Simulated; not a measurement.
# Hf2Si2Te2CuO2Ca2Br2, PBE +U: a self-consistent calculation at fixed positions

Program: an electronic-structure code (development build), plane waves with its own PAW datasets. The cell is a stack of two films. It was generated, and needn't be a real material.

## Input

Lengths are in Å, energies in eV and positions fractional. Keys for the starting density, mixing and convergence are left out.

```yaml
crystal:
  lattice:
    - [9.599588, -0.010415, 0.246545]
    - [0.427741, -3.899611, -0.033952]
    - [0.221082, 0.101303, 8.794616]
  atoms:
    - { symbol: Hf, position: [0.672516, 0.980155, 0.109874] }
    - { symbol: Hf, position: [0.241482, 0.46086, 0.324924] }
    - { symbol: Si, position: [0.452718, 0.466002, 0.111586] }
    - { symbol: Si, position: [0.454973, 0.97067, 0.334129] }
    - { symbol: Te, position: [0.096993, 0.979022, 0.106023] }
    - { symbol: Te, position: [0.813037, 0.462256, 0.336128] }
    - { symbol: Cu, position: [0.689556, 0.379295, 0.544399], spin: -1.0 }
    - { symbol: O, position: [0.726511, 0.364877, 0.758106] }
    - { symbol: O, position: [0.678261, 0.89917, 0.535205] }
    - { symbol: Ca, position: [0.90099, 0.78675, 0.712719] }
    - { symbol: Ca, position: [0.542787, 0.973282, 0.789265] }
    - { symbol: Br, position: [0.365122, 0.557417, 0.601489] }
    - { symbol: Br, position: [0.107931, 0.191708, 0.896685] }
kpoints:
  mp_grid: { grid: [2, 5, 2], shift: [0.0, 0.5, 0.0] }
magnetization:
  spin_polarized: true
scf:
  occupations: { method: cold, width: 0.0862 }
  lower_state_search: "off"
hamiltonian:
  pseudopotentials: { kind: paw }
  xc: pbe
  hubbard:
    projectors: all-electron-ortho-atomic
    sites: [{ species: Cu, l: d, u: 5.52, j: 0.53 }]
basis:
  ecutwfc: 420
```

## Result

- Free energy: -63630.1666 eV per cell, -4894.6282 eV per atom (its zero depends on the PAW datasets)
- Valence electrons: 157
- Spin: collinear
- Total spin moment of the cell: about -0.1 μB

Electrons near each atom are the smooth valence density's integral over a sphere (radii in Å: Hf 1.40, Si 1.40, Te 1.40, Cu 1.40, O 0.95, Ca 1.40, Br 1.40). The spheres may overlap, only waves up to 11 Å⁻¹ are summed, and the values aren't ionic charges. The spin moments are the program's own, from other spheres that don't overlap.

| Atom | Electrons | Spin moment, μB |
|---|---|---|
| Hf 1 | 23.77 | -0.07 |
| Hf 2 | 23.81 | 0.07 |
| Si 3 | 3.19 | 0.00 |
| Si 4 | 3.09 | 0.01 |
| Te 5 | 14.58 | 0.00 |
| Te 6 | 14.21 | 0.00 |
| Cu 7 | 19.39 | 0.00 |
| O 8 | 5.55 | -0.01 |
| O 9 | 5.57 | 0.00 |
| Ca 10 | 8.32 | 0.00 |
| Ca 11 | 8.42 | -0.02 |
| Br 12 | 6.11 | 0.00 |
| Br 13 | 6.63 | 0.00 |

Eigenvalues of the Hubbard occupation matrices (spin up; spin down):

- Cu 7 3d: 0.88 0.98 0.98 0.99 0.99; 0.88 0.98 0.98 0.99 0.99

Long-wave Fourier components of the smooth valence density, as its integral over the cell times exp(-iG·r), in electrons:

| h k l | d, Å | Re | Im |
|---|---|---|---|
| 1 0 0 | 9.531 | -9.98 | 27.7 |
| 0 0 1 | 8.784 | -10.3 | -27.4 |
| 1 0 1 | 6.637 | -8.19 | -12.8 |
| 1 0 -1 | 6.295 | 24.5 | -1.78 |
| 2 0 0 | 4.766 | -45.8 | -34.4 |
| 0 0 2 | 4.392 | -8.82 | -15.4 |
| 2 0 1 | 4.285 | 17.0 | 6.99 |
| 2 0 -1 | 4.099 | 32.7 | -45.6 |
| 1 0 2 | 4.072 | 20.6 | 23.5 |
| 1 0 -2 | 3.911 | -34.5 | 4.39 |
| 0 1 0 | 3.898 | -4.46 | -10.3 |
| 1 1 0 | 3.757 | -1.49 | 16.6 |
| 0 1 -1 | 3.594 | 50.3 | 1.07 |
| 0 1 1 | 3.533 | 42.6 | 15.3 |

This state isn't known to be the ground state.
